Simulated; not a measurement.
# S2Cu4, a composed functional: a self-consistent calculation at fixed positions

Program: an electronic-structure code (development build), plane waves with its own PAW datasets. The cell is a known structure type with other elements put in, then strained and with its atoms displaced. It was generated, and needn't be a real material.

## Input

Lengths are in Å, energies in eV and positions fractional. Keys for the starting density, mixing and convergence are left out.

```yaml
crystal:
  lattice:
    - [1.892467, 3.106667, 0.005795]
    - [1.90285, -3.112997, -0.007751]
    - [0.003848, -0.016251, -7.426527]
  atoms:
    - { symbol: S, position: [0.794644, 0.216927, 0.759479] }
    - { symbol: S, position: [0.187243, 0.791295, 0.253752] }
    - { symbol: Cu, position: [0.008705, 0.991816, 0.999062], spin: 1.0 }
    - { symbol: Cu, position: [0.019068, 0.020524, 0.506722], spin: 1.0 }
    - { symbol: Cu, position: [0.456503, 0.542608, 0.766282], spin: 1.0 }
    - { symbol: Cu, position: [0.538724, 0.488911, 0.245161], spin: 1.0 }
kpoints:
  mp_grid: { grid: [3, 3, 1], shift: [0, 0, 0] }
magnetization:
  spin_polarized: true
scf:
  occupations: { method: fermi_dirac }
hamiltonian:
  pseudopotentials: { kind: paw }
  xc:
    exchange: pbe
    correlation: pbe
    exx: { coeff: 0.471, omega: 0.236 }
basis:
  ecutwfc: 420
```

## Result

The hybrid ran on the mesh above. Its free energy and density were then corrected to a 6×6×3 mesh, by adding the change that a PBE run showed between the two meshes.

- Free energy: -28301.2813 eV per cell, -4716.8802 eV per atom (its zero depends on the PAW datasets)
- Valence electrons: 88
- k-points at the start of the run: 5
- Spin: collinear, with every site's spin moment under 0.01 μB

Electrons near each atom are the smooth valence density's integral over a sphere (radii in Å: S 1.32, Cu 1.40). The spheres may overlap, only waves up to 11 Å⁻¹ are summed, and the values aren't ionic charges.

| Atom | Electrons |
|---|---|
| S 1 | 5.87 |
| S 2 | 5.91 |
| Cu 3 | 18.76 |
| Cu 4 | 18.55 |
| Cu 5 | 19.40 |
| Cu 6 | 19.37 |

Long-wave Fourier components of the smooth valence density, as its integral over the cell times exp(-iG·r), in electrons:

| h k l | d, Å | Re | Im |
|---|---|---|---|
| 0 0 1 | 7.426 | 2.61 | 0.75 |
| 0 0 2 | 3.713 | -6.94 | 1.71 |
| 0 1 0 | 3.245 | 1.86 | 1.75 |
| 1 0 0 | 3.235 | 2.90 | -2.94 |
| 1 -1 0 | 3.110 | 51.9 | 1.26 |
| 0 1 1 | 2.977 | -1.46 | 3.89 |
| 0 1 -1 | 2.970 | -2.04 | 1.66 |
| 1 0 -1 | 2.967 | -4.39 | 0.26 |
| 1 0 1 | 2.964 | 0.88 | 1.45 |
| 1 -1 -1 | 2.873 | 16.0 | 0.01 |
| 1 -1 1 | 2.864 | -12.9 | -1.85 |
| 0 0 3 | 2.475 | -5.34 | 2.51 |
| 0 1 2 | 2.447 | 50.4 | -6.21 |
| 1 0 -2 | 2.441 | 49.7 | 0.64 |

This state isn't known to be the ground state.
